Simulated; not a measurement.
# ReO6MgSr2, RPBE: a self-consistent calculation at fixed positions

Program: an electronic-structure code (development build), plane waves with its own PAW datasets. The cell is disordered. It was generated, and needn't be a real material.

## Input

Lengths are in Å, energies in eV and positions fractional. Keys for the starting density, mixing and convergence are left out.

```yaml
crystal:
  lattice:
    - [4.716522, -0.620592, 0.338381]
    - [0.368086, 5.253572, 0.050999]
    - [-0.979709, -1.009521, 5.246396]
  atoms:
    - { symbol: Re, position: [0.201482, 0.892607, 0.859643] }
    - { symbol: O, position: [0.770063, 0.533065, 0.83276] }
    - { symbol: O, position: [0.364524, 0.002519, 0.263573] }
    - { symbol: O, position: [0.513373, 0.652558, 0.66414] }
    - { symbol: O, position: [0.579204, 0.019638, 0.635995] }
    - { symbol: Mg, position: [0.271175, 0.453254, 0.093084] }
    - { symbol: O, position: [0.319328, 0.793047, 0.459738] }
    - { symbol: O, position: [0.701057, 0.942792, 0.91142] }
    - { symbol: Sr, position: [0.805461, 0.748213, 0.289912] }
    - { symbol: Sr, position: [0.110606, 0.312836, 0.557157] }
kpoints:
  mp_grid: { grid: [4, 4, 4], shift: [0.0, 0.0, 0.5] }
magnetization:
  spin_polarized: false
scf:
  occupations: { method: fermi_dirac, width: 0.0437 }
  lower_state_search: "off"
hamiltonian:
  pseudopotentials: { kind: paw }
  xc: rpbe
basis:
  ecutwfc: 420
```

## Result

- Free energy: -23305.9367 eV per cell, -2330.5937 eV per atom (its zero depends on the PAW datasets)
- Energy extrapolated to zero smearing: -23305.9133 eV per cell
- Valence electrons: 81
- k-points at the start of the run: 32
- Spin: not polarised

Electrons near each atom are the smooth valence density's integral over a sphere (radii in Å: Re 1.40, O 0.95, Mg 1.40, Sr 1.40). The spheres may overlap, only waves up to 11 Å⁻¹ are summed, and the values aren't ionic charges.

| Atom | Electrons |
|---|---|
| Re 1 | 13.39 |
| O 2 | 5.51 |
| O 3 | 5.57 |
| O 4 | 5.61 |
| O 5 | 5.52 |
| Mg 6 | 8.99 |
| O 7 | 5.65 |
| O 8 | 5.49 |
| Sr 9 | 8.22 |
| Sr 10 | 8.25 |

Long-wave Fourier components of the smooth valence density, as its integral over the cell times exp(-iG·r), in electrons:

| h k l | d, Å | Re | Im |
|---|---|---|---|
| 0 0 1 | 5.308 | 1.51 | 9.75 |
| 0 1 0 | 5.156 | 7.15 | 17.3 |
| 1 0 0 | 4.737 | -6.45 | -12.7 |
| 0 1 -1 | 4.122 | 1.09 | -1.92 |
| 1 0 -1 | 3.722 | 7.17 | 0.31 |
| 1 -1 0 | 3.632 | -2.09 | 3.75 |
| 0 1 1 | 3.384 | -3.33 | 4.12 |
| 1 0 1 | 3.373 | -1.34 | -2.12 |
| 1 1 0 | 3.361 | -8.79 | -6.85 |
| 1 1 -1 | 3.132 | -5.31 | 0.82 |
| 1 -1 1 | 3.087 | 4.65 | -9.17 |
| 1 -1 -1 | 2.915 | 3.30 | -0.94 |
| 0 0 2 | 2.654 | -2.18 | 2.19 |
| 1 1 1 | 2.616 | 10.4 | 14.3 |

This state isn't known to be the ground state.
